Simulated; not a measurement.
# Pb2Mn2O6, r2SCAN: a self-consistent calculation at fixed positions

Program: an electronic-structure code (development build), plane waves with its own PAW datasets. The cell is a known structure type with other elements put in, at an estimated volume. It was generated, and needn't be a real material.

## Input

Lengths are in Å, energies in eV and positions fractional. Keys for the starting density, mixing and convergence are left out.

```yaml
crystal:
  lattice:
    - [3.99748428, 0.0, 3.99748428]
    - [0.0, 3.99748428, 0.0]
    - [3.99748428, 0.0, -3.99748428]
  atoms:
    - { symbol: Pb, position: [0.0, 0.0, 0.0] }
    - { symbol: Pb, position: [0.5, 0.0, 0.5] }
    - { symbol: Mn, position: [0.0, 0.5, 0.5] }
    - { symbol: Mn, position: [0.5, 0.5, 0.0] }
    - { symbol: O, position: [0.25, 0.5, 0.25] }
    - { symbol: O, position: [0.75, 0.5, 0.75] }
    - { symbol: O, position: [0.0, 0.0, 0.5] }
    - { symbol: O, position: [0.5, 0.0, 0.0] }
    - { symbol: O, position: [0.25, 0.5, 0.75] }
    - { symbol: O, position: [0.75, 0.5, 0.25] }
kpoints:
  mp_grid: { grid: [3, 5, 3], shift: [0.5, 0.0, 0.5] }
magnetization:
  spin_polarized: true
scf:
  occupations: { method: methfessel_paxton, width: 0.2241 }
hamiltonian:
  pseudopotentials: { kind: paw }
  xc: r2scan
basis:
  ecutwfc: 500
```

## Result

- Free energy: -35060.9436 eV per cell, -3506.0944 eV per atom (its zero depends on the PAW datasets)
- Energy extrapolated to zero smearing: -35060.9413 eV per cell
- Valence electrons: 94
- k-points at the start of the run: 9
- Spin: collinear
- Total spin moment of the cell: about 6.0 μB

Electrons near each atom are the smooth valence density's integral over a sphere (radii in Å: Pb 1.40, Mn 1.40, O 0.95). The spheres may overlap, only waves up to 11 Å⁻¹ are summed, and the values aren't ionic charges. The spin moments are the program's own, from other spheres that don't overlap.

| Atom | Electrons | Spin moment, μB |
|---|---|---|
| Pb 1 | 11.69 | -0.03 |
| Pb 2 | 11.69 | -0.03 |
| Mn 3 | 14.84 | 2.93 |
| Mn 4 | 14.84 | 2.93 |
| O 5 | 5.63 | -0.08 |
| O 6 | 5.63 | -0.08 |
| O 7 | 5.63 | -0.07 |
| O 8 | 5.63 | -0.07 |
| O 9 | 5.63 | -0.08 |
| O 10 | 5.63 | -0.08 |

Long-wave Fourier components of the smooth valence density, as its integral over the cell times exp(-iG·r), in electrons:

| h k l | d, Å | Re | Im |
|---|---|---|---|
| 0 1 0 | 3.998 | -14.9 | 0.00 |
| 1 0 1 | 3.998 | -14.9 | 0.00 |
| 1 0 -1 | 3.998 | -14.9 | 0.00 |
| 0 0 2 | 2.827 | 24.9 | 0.00 |
| 1 1 1 | 2.827 | 24.9 | 0.00 |
| 1 1 -1 | 2.827 | 24.9 | 0.00 |
| 1 -1 1 | 2.827 | 24.9 | 0.00 |
| 1 -1 -1 | 2.827 | 24.9 | 0.00 |
| 2 0 0 | 2.827 | 24.9 | 0.00 |
| 0 1 2 | 2.308 | 15.5 | 0.00 |
| 0 1 -2 | 2.308 | 15.5 | 0.00 |
| 2 1 0 | 2.308 | 15.5 | 0.00 |
| 2 -1 0 | 2.308 | 15.5 | 0.00 |
| 0 2 0 | 1.999 | 41.5 | 0.00 |

This state isn't known to be the ground state.
